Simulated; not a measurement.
# Ir4Se8, a composed functional: a self-consistent calculation at fixed positions

Program: an electronic-structure code (development build), plane waves with its own PAW datasets. The cell is a known structure type with other elements put in, at an estimated volume. It was generated, and needn't be a real material.

## Input

Lengths are in Å, energies in eV and positions fractional. Keys for the starting density, mixing and convergence are left out.

```yaml
crystal:
  lattice:
    - [5.89896439, 0.0, 0.0]
    - [0.0, 5.89896439, 0.0]
    - [0.0, 0.0, 5.89896439]
  atoms:
    - { symbol: Ir, position: [0.0, 0.0, 0.0] }
    - { symbol: Ir, position: [0.5, 0.0, 0.5] }
    - { symbol: Ir, position: [0.5, 0.5, 0.0] }
    - { symbol: Ir, position: [0.0, 0.5, 0.5] }
    - { symbol: Se, position: [0.37306, 0.37306, 0.37306] }
    - { symbol: Se, position: [0.12694, 0.62694, 0.87306] }
    - { symbol: Se, position: [0.87306, 0.12694, 0.62694] }
    - { symbol: Se, position: [0.62694, 0.87306, 0.12694] }
    - { symbol: Se, position: [0.62694, 0.62694, 0.62694] }
    - { symbol: Se, position: [0.87306, 0.37306, 0.12694] }
    - { symbol: Se, position: [0.12694, 0.87306, 0.37306] }
    - { symbol: Se, position: [0.37306, 0.12694, 0.87306] }
kpoints:
  mp_grid: { grid: [3, 3, 3], shift: [0.0, 0.0, 0.0] }
magnetization:
  spin_polarized: false
scf:
  occupations: { method: fermi_dirac }
  lower_state_search: "off"
hamiltonian:
  pseudopotentials: { kind: paw }
  xc: { exchange: { rpw86: 0.44, rpbe: 0.56 }, correlation: pbe }
basis:
  ecutwfc: 420
```

## Result

- Free energy: -91804.7288 eV per cell, -7650.3941 eV per atom (its zero depends on the PAW datasets)
- Energy extrapolated to zero smearing: -91804.6141 eV per cell
- Valence electrons: 196
- k-points at the start of the run: 4
- Spin: not polarised

Electrons near each atom are the smooth valence density's integral over a sphere (radii in Å: Ir 1.40, Se 1.40). The spheres may overlap, only waves up to 11 Å⁻¹ are summed, and the values aren't ionic charges.

| Atom | Electrons |
|---|---|
| Ir 1 | 16.31 |
| Ir 2 | 16.31 |
| Ir 3 | 16.31 |
| Ir 4 | 16.31 |
| Se 5 | 15.34 |
| Se 6 | 15.34 |
| Se 7 | 15.34 |
| Se 8 | 15.34 |
| Se 9 | 15.34 |
| Se 10 | 15.34 |
| Se 11 | 15.34 |
| Se 12 | 15.34 |

Long-wave Fourier components of the smooth valence density, as its integral over the cell times exp(-iG·r), in electrons:

| h k l | d, Å | Re | Im |
|---|---|---|---|
| 1 1 1 | 3.406 | 12.7 | 0.00 |
| 1 1 -1 | 3.406 | 12.7 | 0.00 |
| 1 -1 1 | 3.406 | 12.7 | 0.00 |
| 1 -1 -1 | 3.406 | 12.7 | 0.00 |
| 0 0 2 | 2.950 | 37.1 | 0.00 |
| 0 2 0 | 2.950 | 37.1 | 0.00 |
| 2 0 0 | 2.950 | 37.1 | 0.00 |
| 0 2 1 | 2.638 | 56.7 | 0.00 |
| 0 2 -1 | 2.638 | -56.7 | 0.00 |
| 1 0 2 | 2.638 | 56.7 | 0.00 |
| 1 0 -2 | 2.638 | -56.7 | 0.00 |
| 2 1 0 | 2.638 | 56.7 | 0.00 |
| 2 -1 0 | 2.638 | -56.7 | 0.00 |
| 1 2 1 | 2.408 | -36.9 | 0.00 |

This state isn't known to be the ground state.
